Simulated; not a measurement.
# Eu2O8Be2, a composed functional: a self-consistent calculation at fixed positions

Program: an electronic-structure code (development build), plane waves with its own PAW datasets. The cell is a known structure type with other elements put in, at an estimated volume. It was generated, and needn't be a real material.

## Input

Lengths are in Å, energies in eV and positions fractional. Keys for the starting density, mixing and convergence are left out.

```yaml
crystal:
  lattice:
    - [-3.551889, 3.551889, 3.117909]
    - [3.551889, -3.551889, 3.117909]
    - [3.551889, 3.551889, -3.117909]
  atoms:
    - { symbol: Eu, position: [0.875, 0.125, 0.75] }
    - { symbol: Eu, position: [0.125, 0.875, 0.25] }
    - { symbol: O, position: [0.633, 0.197, 0.436] }
    - { symbol: O, position: [0.197, 0.261, 0.564] }
    - { symbol: O, position: [0.261, 0.197, 0.064] }
    - { symbol: O, position: [0.197, 0.633, 0.936] }
    - { symbol: O, position: [0.367, 0.803, 0.564] }
    - { symbol: O, position: [0.803, 0.367, 0.064] }
    - { symbol: O, position: [0.739, 0.803, 0.936] }
    - { symbol: O, position: [0.803, 0.739, 0.436] }
    - { symbol: Be, position: [0.625, 0.375, 0.25] }
    - { symbol: Be, position: [0.375, 0.625, 0.75] }
kpoints:
  mp_grid: { grid: [4, 4, 4], shift: [0.5, 0.5, 0.5] }
magnetization:
  spin_polarized: false
scf:
  occupations: { method: fermi_dirac }
  lower_state_search: "off"
hamiltonian:
  pseudopotentials: { kind: paw }
  xc: { exchange: { pbe: 0.58, rpw86: 0.42 }, correlation: pbe }
basis:
  ecutwfc: 420
```

## Result

- Free energy: -22321.4884 eV per cell, -1860.1240 eV per atom (its zero depends on the PAW datasets)
- Energy extrapolated to zero smearing: -22320.8968 eV per cell
- Valence electrons: 86
- k-points at the start of the run: 11
- Spin: not polarised

Electrons near each atom are the smooth valence density's integral over a sphere (radii in Å: Eu 1.40, O 0.95, Be 1.31). The spheres may overlap, only waves up to 11 Å⁻¹ are summed, and the values aren't ionic charges.

| Atom | Electrons |
|---|---|
| Eu 1 | 14.76 |
| Eu 2 | 14.76 |
| O 3 | 5.52 |
| O 4 | 5.52 |
| O 5 | 5.52 |
| O 6 | 5.52 |
| O 7 | 5.52 |
| O 8 | 5.52 |
| O 9 | 5.52 |
| O 10 | 5.52 |
| Be 11 | 3.31 |
| Be 12 | 3.31 |

Long-wave Fourier components of the smooth valence density, as its integral over the cell times exp(-iG·r), in electrons:

| h k l | d, Å | Re | Im |
|---|---|---|---|
| 0 1 0 | 4.686 | 15.7 | 0.00 |
| 0 1 -1 | 4.686 | -15.7 | 0.00 |
| 1 0 0 | 4.686 | 15.7 | 0.00 |
| 1 0 -1 | 4.686 | 15.7 | 0.00 |
| 1 -1 1 | 3.552 | -28.9 | 0.00 |
| 1 -1 -1 | 3.552 | 28.9 | 0.00 |
| 1 0 -2 | 2.831 | -1.96 | 0.00 |
| 1 -2 0 | 2.831 | -1.96 | 0.00 |
| 1 -2 1 | 2.831 | -1.96 | 0.00 |
| 2 -1 0 | 2.831 | -1.96 | 0.00 |
| 2 -1 -1 | 2.831 | 1.96 | 0.00 |
| 0 1 1 | 2.831 | 1.96 | 0.00 |
| 0 1 -2 | 2.831 | -1.96 | 0.00 |
| 1 0 1 | 2.831 | -1.96 | 0.00 |

This state isn't known to be the ground state.
